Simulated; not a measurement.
# IrHf, PBE: a self-consistent calculation at fixed positions

Program: an electronic-structure code (development build), plane waves with its own PAW datasets. The cell is a known structure type with other elements put in, at an estimated volume. It was generated, and needn't be a real material.

## Input

Lengths are in Å, energies in eV and positions fractional. Keys for the starting density, mixing and convergence are left out.

```yaml
crystal:
  lattice:
    - [3.27116386, 0.0, 0.0]
    - [0.0, 3.27116386, 0.0]
    - [0.0, 0.0, 3.27116386]
  atoms:
    - { symbol: Ir, position: [0.5, 0.5, 0.5] }
    - { symbol: Hf, position: [0.0, 0.0, 0.0] }
kpoints:
  mp_grid: { grid: [6, 6, 6], shift: [0.5, 0.5, 0.5] }
magnetization:
  spin_polarized: false
scf:
  occupations: { method: fermi_dirac }
  lower_state_search: "off"
hamiltonian:
  pseudopotentials: { kind: paw }
  xc: pbe
basis:
  ecutwfc: 420
```

## Result

- Free energy: -27658.3569 eV per cell, -13829.1785 eV per atom (its zero depends on the PAW datasets)
- Energy extrapolated to zero smearing: -27658.3139 eV per cell
- Valence electrons: 43
- k-points at the start of the run: 10
- Spin: not polarised

Electrons near each atom are the smooth valence density's integral over a sphere (radii in Å: Ir 1.40, Hf 1.40). The spheres may overlap, only waves up to 11 Å⁻¹ are summed, and the values aren't ionic charges.

| Atom | Electrons |
|---|---|
| Ir 1 | 16.08 |
| Hf 2 | 24.11 |

Long-wave Fourier components of the smooth valence density, as its integral over the cell times exp(-iG·r), in electrons:

| h k l | d, Å | Re | Im |
|---|---|---|---|
| 0 0 1 | 3.271 | 7.54 | 0.00 |
| 0 1 0 | 3.271 | 7.54 | 0.00 |
| 1 0 0 | 3.271 | 7.54 | 0.00 |
| 0 1 1 | 2.313 | 21.3 | 0.00 |
| 0 1 -1 | 2.313 | 21.3 | 0.00 |
| 1 0 1 | 2.313 | 21.3 | 0.00 |
| 1 0 -1 | 2.313 | 21.3 | 0.00 |
| 1 1 0 | 2.313 | 21.3 | 0.00 |
| 1 -1 0 | 2.313 | 21.3 | 0.00 |
| 1 1 1 | 1.889 | 6.31 | 0.00 |
| 1 1 -1 | 1.889 | 6.31 | 0.00 |
| 1 -1 1 | 1.889 | 6.31 | 0.00 |
| 1 -1 -1 | 1.889 | 6.31 | 0.00 |
| 0 0 2 | 1.636 | 12.8 | 0.00 |

This state isn't known to be the ground state.
